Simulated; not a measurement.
# SrSi2Cd2, PBE: a self-consistent calculation at fixed positions

Program: an electronic-structure code (development build), plane waves with its own PAW datasets. The cell is a known structure type with other elements put in, then strained and with its atoms displaced. It was generated, and needn't be a real material.

## Input

Lengths are in Å, energies in eV and positions fractional. Keys for the starting density, mixing and convergence are left out.

```yaml
crystal:
  lattice:
    - [0.059053, 4.375938, 0.033708]
    - [4.378318, 0.059053, 0.009695]
    - [2.206322, 2.174511, -5.463024]
  atoms:
    - { symbol: Sr, position: [0.009478, 0.999414, 0.996197] }
    - { symbol: Si, position: [0.370651, 0.384193, 0.232145] }
    - { symbol: Si, position: [0.603721, 0.612046, 0.787797] }
    - { symbol: Cd, position: [0.706961, 0.255732, 0.501232] }
    - { symbol: Cd, position: [0.268027, 0.73996, 0.502439] }
kpoints:
  mp_grid: { grid: [5, 5, 4], shift: [0.5, 0.5, 0.5] }
magnetization:
  spin_polarized: false
scf:
  occupations: { method: fermi_dirac }
  lower_state_search: "off"
hamiltonian:
  pseudopotentials: { kind: paw }
  xc: pbe
basis:
  ecutwfc: 420
```

## Result

- Free energy: -21325.3770 eV per cell, -4265.0754 eV per atom (its zero depends on the PAW datasets)
- Energy extrapolated to zero smearing: -21325.3458 eV per cell
- Valence electrons: 58
- k-points at the start of the run: 50
- Spin: not polarised

Electrons near each atom are the smooth valence density's integral over a sphere (radii in Å: Sr 1.40, Si 1.40, Cd 1.40). The spheres may overlap, only waves up to 11 Å⁻¹ are summed, and the values aren't ionic charges.

| Atom | Electrons |
|---|---|
| Sr 1 | 8.08 |
| Si 2 | 3.41 |
| Si 3 | 3.37 |
| Cd 4 | 18.96 |
| Cd 5 | 18.96 |

Long-wave Fourier components of the smooth valence density, as its integral over the cell times exp(-iG·r), in electrons:

| h k l | d, Å | Re | Im |
|---|---|---|---|
| 0 0 1 | 5.484 | -26.4 | 0.53 |
| 1 0 0 | 4.085 | -2.85 | -1.10 |
| 0 1 0 | 4.071 | 1.55 | -0.03 |
| 0 1 1 | 4.059 | 4.47 | 0.34 |
| 1 0 1 | 4.042 | 9.10 | 0.13 |
| 1 1 1 | 3.137 | -20.1 | -2.30 |
| 1 -1 0 | 3.053 | -19.5 | -1.86 |
| 1 0 -1 | 2.827 | 10.1 | 0.22 |
| 0 1 -1 | 2.812 | 6.57 | 0.02 |
| 0 1 2 | 2.800 | 4.02 | 0.13 |
| 1 0 2 | 2.784 | -0.03 | -0.37 |
| 0 0 2 | 2.742 | 27.7 | -0.17 |
| 1 1 0 | 2.739 | 29.1 | 2.09 |
| 1 1 2 | 2.706 | 29.0 | 1.66 |

This state isn't known to be the ground state.
